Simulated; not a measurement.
# SiSe2, a composed functional: a self-consistent calculation at fixed positions

Program: an electronic-structure code (development build), plane waves with its own PAW datasets. The cell is a known structure type with other elements put in, at an estimated volume, with no exact symmetry. It was generated, and needn't be a real material.

## Input

Lengths are in Å, energies in eV and positions fractional. Keys for the starting density, mixing and convergence are left out.

```yaml
crystal:
  lattice:
    - [4.03960854, -0.03606794, -0.03166841]
    - [-2.05103983, 3.51000856, -0.01242597]
    - [-0.04964784, -0.05115905, 6.25134632]
  atoms:
    - { symbol: Si, position: [0.024268, 0.066343, 0.002679] }
    - { symbol: Se, position: [0.391336, 0.692281, 0.247373] }
    - { symbol: Se, position: [0.698117, 0.301745, 0.709669] }
kpoints:
  mp_grid: { grid: [5, 5, 3], shift: [0.5, 0.5, 0.0] }
magnetization:
  spin_polarized: false
scf:
  occupations: { method: fermi_dirac }
  lower_state_search: "off"
hamiltonian:
  pseudopotentials: { kind: paw }
  xc: { exchange: { rpbe: 0.17, slater: 0.83 }, correlation: pbe }
basis:
  ecutwfc: 420
```

## Result

- Free energy: -11334.7533 eV per cell, -3778.2511 eV per atom (its zero depends on the PAW datasets)
- Energy extrapolated to zero smearing: -11334.7183 eV per cell
- Valence electrons: 36
- k-points at the start of the run: 38
- Spin: not polarised

Electrons near each atom are the smooth valence density's integral over a sphere (radii in Å: Si 1.40, Se 1.40). The spheres may overlap, only waves up to 11 Å⁻¹ are summed, and the values aren't ionic charges.

| Atom | Electrons |
|---|---|
| Si 1 | 2.68 |
| Se 2 | 14.67 |
| Se 3 | 14.59 |

Long-wave Fourier components of the smooth valence density, as its integral over the cell times exp(-iG·r), in electrons:

| h k l | d, Å | Re | Im |
|---|---|---|---|
| 0 0 1 | 6.250 | -0.54 | -0.46 |
| 1 -1 0 | 3.524 | -11.8 | 4.43 |
| 0 1 0 | 3.491 | -6.73 | -0.66 |
| 1 0 0 | 3.469 | -11.6 | 3.51 |
| 0 0 2 | 3.125 | -19.7 | -5.78 |
| 1 -1 -1 | 3.077 | -13.8 | 7.14 |
| 0 1 -1 | 3.070 | -18.6 | 1.86 |
| 1 -1 1 | 3.062 | 19.8 | -2.93 |
| 1 0 -1 | 3.062 | 18.6 | -7.93 |
| 0 1 1 | 3.027 | 21.7 | 2.85 |
| 1 0 1 | 3.005 | -15.2 | 2.22 |
| 0 1 -2 | 2.348 | 9.73 | -2.54 |
| 1 0 -2 | 2.348 | 5.84 | -3.41 |
| 1 -1 -2 | 2.345 | 11.6 | -7.19 |

This state isn't known to be the ground state.
